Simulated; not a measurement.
# PrAg2, r2SCAN: a self-consistent calculation at fixed positions

Program: an electronic-structure code (development build), plane waves with its own PAW datasets. The cell matches entry 1509705 of the Crystallography Open Database, at 1.046 times its volume per atom.

## Input

Lengths are in Å, energies in eV and positions fractional. Keys for the starting density, mixing and convergence are left out.

```yaml
crystal:
  lattice:
    - [2.424682, 4.199668, 0.0]
    - [-2.424682, 4.199668, 0.0]
    - [0.0, 0.0, 6.971023]
  atoms:
    - { symbol: Pr, position: [0.0, 0.0, 0.0] }
    - { symbol: Ag, position: [0.3333, 0.3334, 0.5] }
    - { symbol: Ag, position: [0.6666, 0.6667, 0.5] }
kpoints:
  mp_grid: { grid: [4, 4, 3], shift: [0.0, 0.0, 0.5] }
magnetization:
  spin_polarized: false
scf:
  occupations: { method: fermi_dirac }
  lower_state_search: "off"
hamiltonian:
  pseudopotentials: { kind: paw }
  xc: r2scan
basis:
  ecutwfc: 500
```

## Result

- Free energy: -22152.0283 eV per cell, -7384.0094 eV per atom (its zero depends on the PAW datasets)
- Energy extrapolated to zero smearing: -22151.8005 eV per cell
- Valence electrons: 51
- k-points at the start of the run: 14
- Spin: not polarised

Electrons near each atom are the smooth valence density's integral over a sphere (radii in Å: Pr 1.40, Ag 1.40). The spheres may overlap, only waves up to 11 Å⁻¹ are summed, and the values aren't ionic charges.

| Atom | Electrons |
|---|---|
| Pr 1 | 10.23 |
| Ag 2 | 17.93 |
| Ag 3 | 17.93 |

Long-wave Fourier components of the smooth valence density, as its integral over the cell times exp(-iG·r), in electrons:

| h k l | d, Å | Re | Im |
|---|---|---|---|
| 0 0 1 | 6.971 | -24.5 | 0.00 |
| 0 1 0 | 4.200 | -7.45 | 0.00 |
| 1 0 0 | 4.200 | -7.45 | 0.00 |
| 1 1 0 | 4.200 | -7.44 | 0.00 |
| 0 1 1 | 3.597 | 21.1 | 0.00 |
| 0 1 -1 | 3.597 | 21.1 | 0.00 |
| 1 0 1 | 3.597 | 21.1 | 0.00 |
| 1 0 -1 | 3.597 | 21.1 | 0.00 |
| 1 1 1 | 3.597 | 21.0 | 0.00 |
| 1 1 -1 | 3.597 | 21.0 | 0.00 |
| 0 0 2 | 3.486 | 34.6 | 0.00 |
| 0 1 2 | 2.682 | -6.60 | 0.00 |
| 0 1 -2 | 2.682 | -6.60 | 0.00 |
| 1 0 2 | 2.682 | -6.60 | 0.00 |

A later search on this cell and these settings reached a state 21 meV per atom lower, so the state above isn't the ground state.
